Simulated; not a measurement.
# S8Y4K2Cu2, PBE: a self-consistent calculation at fixed positions

Program: an electronic-structure code (development build), plane waves with its own PAW datasets. The cell is a slab in vacuum. It was generated, and needn't be a real material.

## Input

Lengths are in Å, energies in eV and positions fractional. Keys for the starting density, mixing and convergence are left out.

```yaml
crystal:
  lattice:
    - [9.002529, 0.0, 0.0]
    - [2.660218, -14.148037, 0.0]
    - [0.0, 0.0, 19.98946339]
  atoms:
    - { symbol: S, position: [0.28666, 0.361994, 0.52807223] }
    - { symbol: S, position: [0.315129, 0.853715, 0.53806062] }
    - { symbol: S, position: [0.394066, 0.589526, 0.49900558] }
    - { symbol: S, position: [0.360854, 0.091998, 0.48634272] }
    - { symbol: "Y", position: [0.003241, 0.892625, 0.56150899] }
    - { symbol: "Y", position: [0.557207, 0.411308, 0.51788982] }
    - { symbol: "Y", position: [0.657304, 0.055726, 0.46466671] }
    - { symbol: "Y", position: [0.110548, 0.538788, 0.50732875] }
    - { symbol: S, position: [0.97741, 0.995713, 0.43849101] }
    - { symbol: S, position: [0.835936, 0.477399, 0.51263716] }
    - { symbol: K, position: [0.633422, 0.728073, 0.5012261] }
    - { symbol: K, position: [0.038567, 0.220941, 0.52413654] }
    - { symbol: S, position: [0.986149, 0.7274, 0.50350817] }
    - { symbol: S, position: [0.691291, 0.221193, 0.51948046] }
    - { symbol: Cu, position: [0.23052, 0.737612, 0.4733975] }
    - { symbol: Cu, position: [0.436121, 0.211463, 0.55068872] }
kpoints:
  mp_grid: { grid: [2, 2, 1], shift: [0.5, 0.5, 0.0] }
magnetization:
  spin_polarized: false
scf:
  occupations: { method: fermi_dirac }
hamiltonian:
  pseudopotentials: { kind: paw }
  xc: pbe
basis:
  ecutwfc: 420
efield:
  axis: 3
  dipole_correction: true
  amplitude: 0.071
```

## Result

- Free energy: -38950.1543 eV per cell, -2434.3846 eV per atom (its zero depends on the PAW datasets)
- Energy extrapolated to zero smearing: -38950.0794 eV per cell
- Valence electrons: 148
- k-points at the start of the run: 2
- Spin: not polarised

Electrons near each atom are the smooth valence density's integral over a sphere (radii in Å: S 1.32, Y 1.40, K 1.40, Cu 1.40). The spheres may overlap, only waves up to 11 Å⁻¹ are summed, and the values aren't ionic charges.

| Atom | Electrons |
|---|---|
| S 1 | 5.34 |
| S 2 | 5.17 |
| S 3 | 5.31 |
| S 4 | 5.22 |
| Y 5 | 8.76 |
| Y 6 | 8.71 |
| Y 7 | 8.73 |
| Y 8 | 8.69 |
| S 9 | 5.11 |
| S 10 | 5.22 |
| K 11 | 7.81 |
| K 12 | 7.80 |
| S 13 | 5.35 |
| S 14 | 5.32 |
| Cu 15 | 18.43 |
| Cu 16 | 18.41 |

Long-wave Fourier components of the smooth valence density, as its integral over the cell times exp(-iG·r), in electrons:

| h k l | d, Å | Re | Im |
|---|---|---|---|
| 0 0 1 | 19.989 | -143 | 8.37 |
| 0 1 0 | 14.148 | 2.39 | -0.08 |
| 0 1 1 | 11.548 | 6.45 | -1.88 |
| 0 1 -1 | 11.548 | -8.39 | 1.27 |
| 0 0 2 | 9.995 | 127 | -15.3 |
| 1 0 0 | 8.848 | -8.98 | -23.5 |
| 1 1 0 | 8.215 | 16.7 | 30.8 |
| 0 1 2 | 8.163 | -17.2 | 4.42 |
| 0 1 -2 | 8.163 | 11.5 | -1.49 |
| 1 0 1 | 8.090 | 11.3 | 19.6 |
| 1 0 -1 | 8.090 | 6.81 | 25.9 |
| 1 1 1 | 7.598 | -18.7 | -33.0 |
| 1 1 -1 | 7.598 | -13.0 | -25.3 |
| 0 2 0 | 7.074 | -24.9 | -10.1 |

This state isn't known to be the ground state.
